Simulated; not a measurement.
# Ru6Hf2B8, PBE: a self-consistent calculation at fixed positions

Program: an electronic-structure code (development build), plane waves with its own PAW datasets. The cell is a known structure type with other elements put in, at an estimated volume. It was generated, and needn't be a real material.

## Input

Lengths are in Å, energies in eV and positions fractional. Keys for the starting density, mixing and convergence are left out.

```yaml
crystal:
  lattice:
    - [7.57439, 0.0, 0.0]
    - [-3.787195, 6.559615, 0.0]
    - [0.0, 0.0, 3.499192]
  atoms:
    - { symbol: Ru, position: [0.0734, 0.3285, 0.25] }
    - { symbol: Ru, position: [0.7449, 0.0734, 0.75] }
    - { symbol: Ru, position: [0.6715, 0.7449, 0.25] }
    - { symbol: Ru, position: [0.9266, 0.6715, 0.75] }
    - { symbol: Ru, position: [0.2551, 0.9266, 0.25] }
    - { symbol: Ru, position: [0.3285, 0.2551, 0.75] }
    - { symbol: Hf, position: [0.3333, 0.6667, 0.75] }
    - { symbol: Hf, position: [0.6666, 0.3333, 0.25] }
    - { symbol: B, position: [0.0, 0.0, 0.0] }
    - { symbol: B, position: [0.0, 0.0, 0.5] }
    - { symbol: B, position: [0.395, 0.439, 0.25] }
    - { symbol: B, position: [0.956, 0.395, 0.75] }
    - { symbol: B, position: [0.561, 0.956, 0.25] }
    - { symbol: B, position: [0.605, 0.561, 0.75] }
    - { symbol: B, position: [0.044, 0.605, 0.25] }
    - { symbol: B, position: [0.439, 0.044, 0.75] }
kpoints:
  mp_grid: { grid: [3, 3, 5], shift: [0.0, 0.0, 0.0] }
magnetization:
  spin_polarized: false
scf:
  occupations: { method: fermi_dirac }
  lower_state_search: "off"
hamiltonian:
  pseudopotentials: { kind: paw }
  xc: pbe
basis:
  ecutwfc: 420
```

## Result

- Free energy: -67968.9442 eV per cell, -4248.0590 eV per atom (its zero depends on the PAW datasets)
- Energy extrapolated to zero smearing: -67968.7936 eV per cell
- Valence electrons: 172
- k-points at the start of the run: 15
- Spin: not polarised

Electrons near each atom are the smooth valence density's integral over a sphere (radii in Å: Ru 1.40, Hf 1.40, B 1.15). The spheres may overlap, only waves up to 11 Å⁻¹ are summed, and the values aren't ionic charges.

| Atom | Electrons |
|---|---|
| Ru 1 | 15.63 |
| Ru 2 | 15.62 |
| Ru 3 | 15.63 |
| Ru 4 | 15.63 |
| Ru 5 | 15.63 |
| Ru 6 | 15.63 |
| Hf 7 | 24.11 |
| Hf 8 | 24.11 |
| B 9 | 3.06 |
| B 10 | 3.06 |
| B 11 | 3.16 |
| B 12 | 3.16 |
| B 13 | 3.16 |
| B 14 | 3.16 |
| B 15 | 3.16 |
| B 16 | 3.16 |

Long-wave Fourier components of the smooth valence density, as its integral over the cell times exp(-iG·r), in electrons:

| h k l | d, Å | Re | Im |
|---|---|---|---|
| 0 1 0 | 6.560 | -11.2 | 0.00 |
| 1 0 0 | 6.560 | -11.2 | -0.01 |
| 1 -1 0 | 6.560 | -11.2 | -0.01 |
| 1 1 0 | 3.787 | 10.1 | 0.01 |
| 1 -2 0 | 3.787 | 10.1 | 0.01 |
| 2 -1 0 | 3.787 | 10.1 | 0.03 |
| 0 2 0 | 3.280 | -29.3 | 0.00 |
| 2 0 0 | 3.280 | -29.3 | -0.01 |
| 2 -2 0 | 3.280 | -29.3 | -0.01 |
| 0 1 1 | 3.087 | -17.9 | 0.00 |
| 0 1 -1 | 3.087 | 17.9 | 0.00 |
| 1 0 1 | 3.087 | 17.9 | 0.01 |
| 1 0 -1 | 3.087 | -17.9 | -0.01 |
| 1 -1 1 | 3.087 | -17.9 | -0.01 |

This state isn't known to be the ground state.
